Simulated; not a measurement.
# Ge2Mn2Ca2, r2SCAN: a self-consistent calculation at fixed positions

Program: an electronic-structure code (development build), plane waves with its own PAW datasets. The cell is a known structure type with other elements put in, then strained and with its atoms displaced. It was generated, and needn't be a real material.

## Input

Lengths are in Å, energies in eV and positions fractional. Keys for the starting density, mixing and convergence are left out.

```yaml
crystal:
  lattice:
    - [4.303224, -0.008267, -0.044791]
    - [-0.008267, 4.133555, 0.048571]
    - [-0.074907, 0.081229, 7.035642]
  atoms:
    - { symbol: Ge, position: [0.260995, 0.255059, 0.729436] }
    - { symbol: Ge, position: [0.766294, 0.756783, 0.273386] }
    - { symbol: Mn, position: [0.732097, 0.252155, 0.507303] }
    - { symbol: Mn, position: [0.252984, 0.741241, 0.489655] }
    - { symbol: Ca, position: [0.257817, 0.252197, 0.159511] }
    - { symbol: Ca, position: [0.738467, 0.744172, 0.824402] }
kpoints:
  mp_grid: { grid: [4, 4, 3], shift: [0.0, 0.0, 0.0] }
magnetization:
  spin_polarized: false
scf:
  occupations: { method: tetrahedron }
  lower_state_search: "off"
hamiltonian:
  pseudopotentials: { kind: paw }
  xc: r2scan
basis:
  ecutwfc: 500
```

## Result

- Free energy: -20056.4022 eV per cell, -3342.7337 eV per atom (its zero depends on the PAW datasets)
- Valence electrons: 78
- k-points at the start of the run: 26
- Spin: not polarised

Electrons near each atom are the smooth valence density's integral over a sphere (radii in Å: Ge 1.40, Mn 1.40, Ca 1.40). The spheres may overlap, only waves up to 11 Å⁻¹ are summed, and the values aren't ionic charges.

| Atom | Electrons |
|---|---|
| Ge 1 | 13.09 |
| Ge 2 | 13.08 |
| Mn 3 | 14.34 |
| Mn 4 | 14.33 |
| Ca 5 | 8.47 |
| Ca 6 | 8.50 |

Long-wave Fourier components of the smooth valence density, as the integral over the cell of the density times exp(-iG·r), in electrons:

| h k l | d, Å | Re | Im |
|---|---|---|---|
| 0 0 1 | 7.033 | -22.9 | 0.21 |
| 1 0 0 | 4.303 | -2.14 | -0.12 |
| 0 1 0 | 4.133 | -1.06 | -0.03 |
| 1 0 -1 | 3.705 | -7.69 | 1.34 |
| 1 0 1 | 3.636 | 9.80 | -2.72 |
| 0 1 1 | 3.600 | 12.0 | -1.62 |
| 0 1 -1 | 3.527 | -10.6 | 0.17 |
| 0 0 2 | 3.517 | -4.35 | 0.15 |
| 1 -1 0 | 2.986 | 9.95 | -1.49 |
| 1 1 0 | 2.975 | -9.70 | 3.54 |
| 1 -1 -1 | 2.780 | 22.8 | 0.14 |
| 1 0 -2 | 2.751 | 10.3 | -1.25 |
| 1 1 1 | 2.742 | -21.0 | -2.21 |
| 1 1 -1 | 2.738 | -23.3 | -1.21 |

This state isn't known to be the ground state. Spin polarisation was switched off, and a magnetic state may lie much lower.
